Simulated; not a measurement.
# Cl8Pb2, Hartree-Fock: a self-consistent calculation at fixed positions

Program: an electronic-structure code (development build), plane waves with its own PAW datasets. The cell is a crystal's, with a point defect. It was generated, and needn't be a real material.

## Input

Lengths are in Å, energies in eV and positions fractional. Keys for the starting density, mixing and convergence are left out.

```yaml
crystal:
  lattice:
    - [-0.010592, 5.386317, -0.00105]
    - [2.677017, -2.699483, 5.396895]
    - [7.906348, 2.678647, -5.406062]
  atoms:
    - { symbol: Cl, position: [0.280416, 0.754114, 0.731348] }
    - { symbol: Pb, position: [0.74335, 0.258956, 0.240634] }
    - { symbol: Cl, position: [0.875773, 0.4166, 0.666754] }
    - { symbol: Cl, position: [0.142378, 0.068679, 0.808693] }
    - { symbol: Cl, position: [0.117892, 0.592664, 0.311214] }
    - { symbol: Cl, position: [0.868579, 0.929888, 0.188047] }
    - { symbol: Pb, position: [0.376283, 0.676346, 0.937927] }
    - { symbol: Cl, position: [0.641226, 0.841096, 0.56012] }
    - { symbol: Cl, position: [0.619014, 0.332418, 0.061603] }
    - { symbol: Cl, position: [0.360501, 0.181508, 0.443927] }
kpoints:
  mp_grid: { grid: [3, 2, 1], shift: [0, 0, 0] }
magnetization:
  spin_polarized: false
scf:
  occupations: { method: fermi_dirac }
hamiltonian:
  pseudopotentials: { kind: paw }
  xc: hf
basis:
  ecutwfc: 420
```

## Result

The hybrid ran on the mesh above. Its free energy and density were then corrected to a 4×3×2 mesh, by adding the change that a PBE run showed between the two meshes.

- Free energy: -32061.2234 eV per cell, -3206.1223 eV per atom (its zero depends on the PAW datasets)
- Valence electrons: 84
- k-points at the start of the run: 4
- Spin: not polarised

Electrons near each atom are the smooth valence density's integral over a sphere (radii in Å: Cl 1.28, Pb 1.40). The spheres may overlap, only waves up to 11 Å⁻¹ are summed, and the values aren't ionic charges.

| Atom | Electrons |
|---|---|
| Cl 1 | 6.24 |
| Pb 2 | 11.95 |
| Cl 3 | 6.25 |
| Cl 4 | 6.27 |
| Cl 5 | 6.20 |
| Cl 6 | 6.22 |
| Pb 7 | 11.62 |
| Cl 8 | 6.02 |
| Cl 9 | 6.29 |
| Cl 10 | 6.13 |

Long-wave Fourier components of the smooth valence density, as the integral over the cell of the density times exp(-iG·r), in electrons:

| h k l | d, Å | Re | Im |
|---|---|---|---|
| 0 0 1 | 9.489 | 4.45 | -3.70 |
| 0 1 0 | 5.963 | -2.17 | -1.14 |
| 0 1 -1 | 5.399 | 11.4 | 3.36 |
| 1 -1 1 | 4.821 | -4.15 | 8.69 |
| 1 0 0 | 4.819 | -4.37 | 1.55 |
| 0 1 1 | 4.759 | -17.7 | 4.15 |
| 0 0 2 | 4.744 | -10.9 | -0.27 |
| 1 -1 0 | 4.695 | -16.2 | 3.55 |
| 1 0 1 | 4.680 | 12.3 | -4.85 |
| 1 0 -1 | 3.994 | -19.7 | -0.59 |
| 0 1 -2 | 3.993 | 2.01 | 7.27 |
| 1 -1 2 | 3.987 | 10.3 | 5.38 |
| 1 -1 -1 | 3.782 | 4.75 | -0.02 |
| 1 0 2 | 3.767 | 2.72 | -8.78 |

This state isn't known to be the ground state.
